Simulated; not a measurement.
# ErIn3, HSE06: a self-consistent calculation at fixed positions

Program: an electronic-structure code (development build), plane waves with its own PAW datasets. The cell is a known structure type with other elements put in, at an estimated volume. It was generated, and needn't be a real material.

## Input

Lengths are in Å, energies in eV and positions fractional. Keys for the starting density, mixing and convergence are left out.

```yaml
crystal:
  lattice:
    - [4.615173, 0.0, 0.0]
    - [0.0, 4.615173, 0.0]
    - [0.0, 0.0, 4.615173]
  atoms:
    - { symbol: Er, position: [0.0, 0.0, 0.0] }
    - { symbol: In, position: [0.0, 0.5, 0.5] }
    - { symbol: In, position: [0.5, 0.0, 0.5] }
    - { symbol: In, position: [0.5, 0.5, 0.0] }
kpoints:
  mp_grid: { grid: [2, 2, 2], shift: [0, 0, 0] }
magnetization:
  spin_polarized: false
scf:
  occupations: { method: fermi_dirac }
hamiltonian:
  pseudopotentials: { kind: paw }
  xc: hse06
basis:
  ecutwfc: 420
```

## Result

The hybrid ran on the mesh above. Its free energy and density were then corrected to a 4×4×4 mesh, by adding the change that a PBE run showed between the two meshes.

- Free energy: -28891.0099 eV per cell, -7222.7525 eV per atom (its zero depends on the PAW datasets)
- Valence electrons: 61
- Spin: not polarised

Electrons near each atom are the smooth valence density's integral over a sphere (radii in Å: Er 1.40, In 1.40). The spheres may overlap, only waves up to 11 Å⁻¹ are summed, and the values aren't ionic charges.

| Atom | Electrons |
|---|---|
| Er 1 | 20.08 |
| In 2 | 11.47 |
| In 3 | 11.47 |
| In 4 | 11.47 |

Long-wave Fourier components of the smooth valence density, as its integral over the cell times exp(-iG·r), in electrons:

| h k l | d, Å | Re | Im |
|---|---|---|---|
| 0 0 1 | 4.615 | 7.96 | 0.00 |
| 0 1 0 | 4.615 | 7.96 | 0.00 |
| 1 0 0 | 4.615 | 7.96 | 0.00 |
| 0 1 1 | 3.263 | 7.21 | 0.00 |
| 0 1 -1 | 3.263 | 7.21 | 0.00 |
| 1 0 1 | 3.263 | 7.22 | 0.00 |
| 1 0 -1 | 3.263 | 7.21 | 0.00 |
| 1 1 0 | 3.263 | 7.21 | 0.00 |
| 1 -1 0 | 3.263 | 7.21 | 0.00 |
| 1 1 1 | 2.665 | 33.6 | 0.00 |
| 1 1 -1 | 2.665 | 33.6 | 0.00 |
| 1 -1 1 | 2.665 | 33.6 | 0.00 |
| 1 -1 -1 | 2.665 | 33.6 | 0.00 |
| 0 0 2 | 2.308 | 29.2 | 0.00 |

A later search on this cell and these settings reached a state 136 meV per atom lower, so the state above isn't the ground state.
